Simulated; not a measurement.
# Cr2F4, PBE with spin-orbit coupling: a self-consistent calculation at fixed positions

Program: an electronic-structure code (development build), plane waves with its own PAW datasets. The cell is a known structure type with other elements put in, at an estimated volume. It was generated, and needn't be a real material.

## Input

Lengths are in Å, energies in eV and positions fractional. Keys for the starting density, mixing and convergence are left out.

```yaml
crystal:
  lattice:
    - [2.538536, 2.538536, 5.077072]
    - [5.077072, 2.538536, 2.538536]
    - [2.538536, 5.077072, 2.538536]
  atoms:
    - { symbol: Cr, position: [0.0, 0.0, 0.0], spin: 3, spin_axis: [0.40825, 0.8165, 0.40825] }
    - { symbol: Cr, position: [0.5, 0.5, 0.5], spin: 3, spin_axis: [0.40825, 0.8165, 0.40825] }
    - { symbol: F, position: [0.125, 0.125, 0.125] }
    - { symbol: F, position: [0.625, 0.625, 0.625] }
    - { symbol: F, position: [0.375, 0.375, 0.375] }
    - { symbol: F, position: [0.875, 0.875, 0.875] }
kpoints:
  mp_grid: { grid: [6, 6, 6], shift: [0.0, 0.0, 0.0] }
magnetization:
  noncollinear: true
  spin_orbit: true
scf:
  occupations: { method: fermi_dirac }
hamiltonian:
  pseudopotentials: { kind: paw_fr }
  xc: pbe
basis:
  ecutwfc: 420
```

## Result

- Free energy: -9989.9565 eV per cell, -1664.9928 eV per atom (its zero depends on the PAW datasets)
- Energy extrapolated to zero smearing: -9989.8622 eV per cell
- Valence electrons: 56
- k-points at the start of the run: 68
- Spin: spinor wavefunctions
- Total spin moment of the cell: about (3.3, 6.5, 3.3) μB

Electrons near each atom are the smooth valence density's integral over a sphere (radii in Å: Cr 1.40, F 0.96). The spheres may overlap, only waves up to 11 Å⁻¹ are summed, and the values aren't ionic charges. The spin moments are the program's own, under a smooth weight round each atom that overlaps its neighbours', so an atom can show some of a neighbour's spin and they needn't add up to the total.

| Atom | Electrons | Spin moment (x, y, z), μB |
|---|---|---|
| Cr 1 | 13.06 | 1.40, 2.79, 1.40 |
| Cr 2 | 13.06 | 1.40, 2.79, 1.40 |
| F 3 | 6.74 | 0.14, 0.29, 0.14 |
| F 4 | 6.74 | 0.14, 0.29, 0.14 |
| F 5 | 6.74 | 0.14, 0.29, 0.14 |
| F 6 | 6.74 | 0.14, 0.29, 0.14 |

Long-wave Fourier components of the smooth valence density, as its integral over the cell times exp(-iG·r), in electrons:

| h k l | d, Å | Re | Im |
|---|---|---|---|
| 1 0 1 | 2.931 | 18.5 | 0.00 |
| 0 1 1 | 2.931 | 18.5 | 0.00 |
| 1 1 0 | 2.931 | 18.5 | 0.00 |
| 2 2 2 | 2.931 | 18.5 | 0.00 |
| 1 2 1 | 2.538 | -3.05 | 0.00 |
| 1 1 2 | 2.538 | -3.05 | 0.00 |
| 2 1 1 | 2.538 | -3.05 | 0.00 |
| 0 1 -1 | 1.795 | 25.9 | 0.00 |
| 1 -1 0 | 1.795 | 25.9 | 0.00 |
| 2 3 3 | 1.795 | 25.9 | 0.00 |
| 3 2 3 | 1.795 | 25.9 | 0.00 |
| 1 0 -1 | 1.795 | 25.9 | 0.00 |
| 3 3 2 | 1.795 | 25.9 | 0.00 |
| 0 2 0 | 1.531 | 9.49 | 0.00 |

This state isn't known to be the ground state.
